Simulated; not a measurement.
# Cd2Ge2Li4S8, a composed functional: a self-consistent calculation at fixed positions

Program: an electronic-structure code (development build), plane waves with its own PAW datasets. The cell is strained, with displaced atoms. It was generated, and needn't be a real material.

## Input

Lengths are in Å, energies in eV and positions fractional. Keys for the starting density, mixing and convergence are left out.

```yaml
crystal:
  lattice:
    - [7.682395, -0.037358, -0.009753]
    - [-0.033072, 6.887357, 0.124588]
    - [-0.008028, 0.115839, 6.311668]
  atoms:
    - { symbol: Cd, position: [0.025566, 0.86689, 0.354421] }
    - { symbol: Cd, position: [0.513677, 0.155684, 0.883525] }
    - { symbol: Ge, position: [0.514583, 0.848394, 0.365364] }
    - { symbol: Ge, position: [0.001413, 0.181669, 0.868837] }
    - { symbol: Li, position: [0.757525, 0.671276, 0.885979] }
    - { symbol: Li, position: [0.747477, 0.348279, 0.34672] }
    - { symbol: Li, position: [0.255983, 0.670839, 0.872229] }
    - { symbol: Li, position: [0.264173, 0.329567, 0.373974] }
    - { symbol: S, position: [0.022099, 0.860287, 0.760477] }
    - { symbol: S, position: [0.487994, 0.133292, 0.291689] }
    - { symbol: S, position: [0.735775, 0.694865, 0.247776] }
    - { symbol: S, position: [0.78168, 0.314943, 0.756962] }
    - { symbol: S, position: [0.261396, 0.669626, 0.26874] }
    - { symbol: S, position: [0.22909, 0.306501, 0.736666] }
    - { symbol: S, position: [0.49971, 0.803104, 0.728842] }
    - { symbol: S, position: [0.985531, 0.20487, 0.204225] }
kpoints:
  mp_grid: { grid: [3, 3, 3], shift: [0.0, 0.5, 0.5] }
magnetization:
  spin_polarized: false
scf:
  occupations: { method: fermi_dirac }
hamiltonian:
  pseudopotentials: { kind: paw }
  xc:
    exchange: { pbe: { weight: 1.0, kappa: 0.454, mu: 0.1562 } }
    correlation: { pbe: 1.0 }
basis:
  ecutwfc: 420
```

## Result

- Free energy: -32829.0841 eV per cell, -2051.8178 eV per atom (its zero depends on the PAW datasets)
- Energy extrapolated to zero smearing: -32829.0841 eV per cell
- Valence electrons: 128
- k-points at the start of the run: 14
- Spin: not polarised

Electrons near each atom are the smooth valence density's integral over a sphere (radii in Å: Cd 1.40, Ge 1.40, Li 1.40, S 1.32). The spheres may overlap, only waves up to 11 Å⁻¹ are summed, and the values aren't ionic charges.

| Atom | Electrons |
|---|---|
| Cd 1 | 18.83 |
| Cd 2 | 18.72 |
| Ge 3 | 13.51 |
| Ge 4 | 13.74 |
| Li 5 | 2.88 |
| Li 6 | 2.84 |
| Li 7 | 2.95 |
| Li 8 | 3.02 |
| S 9 | 5.33 |
| S 10 | 5.58 |
| S 11 | 5.43 |
| S 12 | 5.55 |
| S 13 | 5.37 |
| S 14 | 5.47 |
| S 15 | 5.34 |
| S 16 | 5.48 |

Long-wave Fourier components of the smooth valence density, as the integral over the cell of the density times exp(-iG·r), in electrons:

| h k l | d, Å | Re | Im |
|---|---|---|---|
| 1 0 0 | 7.682 | 0.55 | -1.09 |
| 0 1 0 | 6.884 | 31.7 | -2.62 |
| 0 0 1 | 6.309 | 2.11 | -2.33 |
| 1 -1 0 | 5.151 | -2.97 | -3.15 |
| 1 1 0 | 5.102 | 1.69 | 1.76 |
| 1 0 -1 | 4.881 | -2.36 | 8.37 |
| 1 0 1 | 4.870 | -4.47 | -0.97 |
| 0 1 1 | 4.738 | 28.1 | -29.9 |
| 0 1 -1 | 4.569 | -30.3 | -23.3 |
| 1 -1 -1 | 4.048 | -2.42 | 4.65 |
| 1 1 1 | 4.018 | -2.75 | -2.58 |
| 1 -1 1 | 3.935 | -7.32 | -4.23 |
| 1 1 -1 | 3.919 | -4.64 | 5.21 |
| 2 0 0 | 3.841 | 42.6 | -8.42 |

This state isn't known to be the ground state.
